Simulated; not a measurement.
# Tl2Na2, r2SCAN with spin-orbit coupling: a self-consistent calculation at fixed positions

Program: an electronic-structure code (development build), plane waves with its own PAW datasets. The cell is strained, with displaced atoms. It was generated, and needn't be a real material.

## Input

Lengths are in Å, energies in eV and positions fractional. Keys for the starting density, mixing and convergence are left out.

```yaml
crystal:
  lattice:
    - [0.023914, 3.849803, 3.864879]
    - [3.870104, 0.048288, 3.840505]
    - [3.923831, 3.879155, -0.005439]
  atoms:
    - { symbol: Tl, position: [0.53078, 0.471244, 0.482341] }
    - { symbol: Tl, position: [0.765106, 0.740804, 0.753193] }
    - { symbol: Na, position: [0.984178, 0.003943, 0.977852] }
    - { symbol: Na, position: [0.223535, 0.258811, 0.257367] }
kpoints:
  mp_grid: { grid: [4, 4, 4], shift: [0.5, 0.5, 0.5] }
magnetization:
  noncollinear: true
  spin_orbit: true
scf:
  occupations: { method: fermi_dirac }
hamiltonian:
  pseudopotentials: { kind: paw_fr }
  xc: r2scan
basis:
  ecutwfc: 500
```

## Result

- Free energy: -25829.1918 eV per cell, -6457.2980 eV per atom (its zero depends on the PAW datasets)
- Energy extrapolated to zero smearing: -25829.1754 eV per cell
- Valence electrons: 44
- k-points at the start of the run: 32
- Spin: spinor wavefunctions, with every site's spin moment under 0.01 μB

Electrons near each atom are the smooth valence density's integral over a sphere (radii in Å: Tl 1.40, Na 1.40). The spheres may overlap, only waves up to 11 Å⁻¹ are summed, and the values aren't ionic charges.

| Atom | Electrons |
|---|---|
| Tl 1 | 11.29 |
| Tl 2 | 11.29 |
| Na 3 | 8.21 |
| Na 4 | 8.22 |

Long-wave Fourier components of the smooth valence density, as its integral over the cell times exp(-iG·r), in electrons:

| h k l | d, Å | Re | Im |
|---|---|---|---|
| 0 0 1 | 4.491 | -2.28 | 2.09 |
| 1 1 1 | 4.483 | -3.25 | -1.42 |
| 1 0 0 | 4.446 | 0.25 | 4.72 |
| 0 1 0 | 4.409 | -2.86 | 0.13 |
| 0 1 1 | 3.884 | -0.37 | 3.75 |
| 1 1 0 | 3.855 | 0.03 | -0.06 |
| 1 0 1 | 3.840 | -0.12 | 1.13 |
| 1 1 2 | 2.759 | 24.7 | 3.15 |
| 1 0 -1 | 2.747 | 24.7 | -1.22 |
| 2 1 1 | 2.728 | 24.4 | 1.91 |
| 1 2 1 | 2.726 | 24.7 | 2.95 |
| 0 1 -1 | 2.714 | 24.8 | -0.20 |
| 1 -1 0 | 2.704 | 24.1 | -0.95 |
| 0 1 2 | 2.355 | 2.12 | 0.41 |

This state isn't known to be the ground state.
